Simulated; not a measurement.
# Sc3SnSi, r2SCAN: a self-consistent calculation at fixed positions

Program: an electronic-structure code (development build), plane waves with its own PAW datasets. The cell is a known structure type with other elements put in, then strained and with its atoms displaced. It was generated, and needn't be a real material.

## Input

Lengths are in Å, energies in eV and positions fractional. Keys for the starting density, mixing and convergence are left out.

```yaml
crystal:
  lattice:
    - [4.674047, -0.003863, 0.008259]
    - [-0.003863, 4.573693, -0.044253]
    - [0.008259, -0.044253, 4.788655]
  atoms:
    - { symbol: Sc, position: [0.015221, 0.496718, 0.501873] }
    - { symbol: Sc, position: [0.495291, 0.0009, 0.51808] }
    - { symbol: Sc, position: [0.504151, 0.502714, 0.012248] }
    - { symbol: Sn, position: [0.98424, 0.992919, 0.00488] }
    - { symbol: Si, position: [0.497954, 0.497431, 0.50384] }
kpoints:
  mp_grid: { grid: [4, 4, 4], shift: [0.5, 0.5, 0.0] }
magnetization:
  spin_polarized: false
scf:
  occupations: { method: fermi_dirac }
  lower_state_search: "off"
hamiltonian:
  pseudopotentials: { kind: paw }
  xc: r2scan
basis:
  ecutwfc: 500
```

## Result

- Free energy: -13100.7652 eV per cell, -2620.1530 eV per atom (its zero depends on the PAW datasets)
- Energy extrapolated to zero smearing: -13100.7309 eV per cell
- Valence electrons: 51
- k-points at the start of the run: 32
- Spin: not polarised

Electrons near each atom are the smooth valence density's integral over a sphere (radii in Å: Sc 1.40, Sn 1.40, Si 1.40). The spheres may overlap, only waves up to 11 Å⁻¹ are summed, and the values aren't ionic charges.

| Atom | Electrons |
|---|---|
| Sc 1 | 9.81 |
| Sc 2 | 9.87 |
| Sc 3 | 9.73 |
| Sn 4 | 12.28 |
| Si 5 | 4.41 |

Long-wave Fourier components of the smooth valence density, as its integral over the cell times exp(-iG·r), in electrons:

| h k l | d, Å | Re | Im |
|---|---|---|---|
| 0 0 1 | 4.788 | -0.14 | 0.14 |
| 1 0 0 | 4.674 | -0.20 | 0.20 |
| 0 1 0 | 4.573 | -0.09 | 0.36 |
| 1 0 1 | 3.350 | 3.79 | 1.49 |
| 1 0 -1 | 3.339 | 3.63 | 2.45 |
| 0 1 -1 | 3.339 | 3.75 | -0.19 |
| 0 1 1 | 3.276 | 3.70 | 1.62 |
| 1 -1 0 | 3.271 | 3.65 | 0.97 |
| 1 1 0 | 3.266 | 3.52 | 1.37 |
| 1 -1 1 | 2.721 | 23.9 | -1.51 |
| 1 1 -1 | 2.712 | 23.7 | 1.85 |
| 1 1 1 | 2.684 | 23.5 | -0.89 |
| 1 -1 -1 | 2.681 | 23.5 | 1.24 |
| 0 0 2 | 2.394 | 21.9 | -2.44 |

This state isn't known to be the ground state.
